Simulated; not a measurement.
# VYb, HSE06: a self-consistent calculation at fixed positions

Program: an electronic-structure code (development build), plane waves with its own PAW datasets. The cell is a known structure type with other elements put in, then strained and with its atoms displaced. It was generated, and needn't be a real material.

## Input

Lengths are in Å, energies in eV and positions fractional. Keys for the starting density, mixing and convergence are left out.

```yaml
crystal:
  lattice:
    - [3.232661, -0.013379, 0.015812]
    - [-0.013379, 3.235582, -0.003533]
    - [0.015812, -0.003533, 3.271451]
  atoms:
    - { symbol: V, position: [0.518169, 0.505899, 0.507427] }
    - { symbol: Yb, position: [0.0164, 0.953827, 0.967603] }
kpoints:
  mp_grid: { grid: [3, 3, 3], shift: [0, 0, 0] }
magnetization:
  spin_polarized: false
scf:
  occupations: { method: fermi_dirac }
hamiltonian:
  pseudopotentials: { kind: paw }
  xc: hse06
basis:
  ecutwfc: 420
```

## Result

The hybrid ran on the mesh above. Its free energy and density were then corrected to a 6×6×6 mesh, by adding the change that a PBE run showed between the two meshes.

- Free energy: -16701.4125 eV per cell, -8350.7062 eV per atom (its zero depends on the PAW datasets)
- Valence electrons: 37
- k-points at the start of the run: 14
- Spin: not polarised

Electrons near each atom are the smooth valence density's integral over a sphere (radii in Å: V 1.40, Yb 1.40). The spheres may overlap, only waves up to 11 Å⁻¹ are summed, and the values aren't ionic charges.

| Atom | Electrons |
|---|---|
| V 1 | 12.23 |
| Yb 2 | 22.58 |

Long-wave Fourier components of the smooth valence density, as its integral over the cell times exp(-iG·r), in electrons:

| h k l | d, Å | Re | Im |
|---|---|---|---|
| 0 0 1 | 3.271 | 8.14 | 3.93 |
| 0 1 0 | 3.236 | 7.74 | 5.27 |
| 1 0 0 | 3.232 | 8.44 | -0.78 |
| 1 0 1 | 2.311 | 20.1 | 0.32 |
| 0 1 -1 | 2.303 | 20.1 | 1.24 |
| 0 1 1 | 2.298 | 18.5 | 5.90 |
| 1 -1 0 | 2.296 | 19.1 | -5.72 |
| 1 0 -1 | 2.288 | 19.4 | -4.53 |
| 1 1 0 | 2.277 | 19.7 | 1.54 |
| 1 -1 1 | 1.887 | 5.76 | -1.46 |
| 1 1 1 | 1.874 | 5.27 | 5.22 |
| 1 -1 -1 | 1.872 | 4.09 | -6.07 |
| 1 1 -1 | 1.864 | 5.91 | 0.36 |
| 0 0 2 | 1.636 | 13.0 | 3.23 |

This state isn't known to be the ground state.
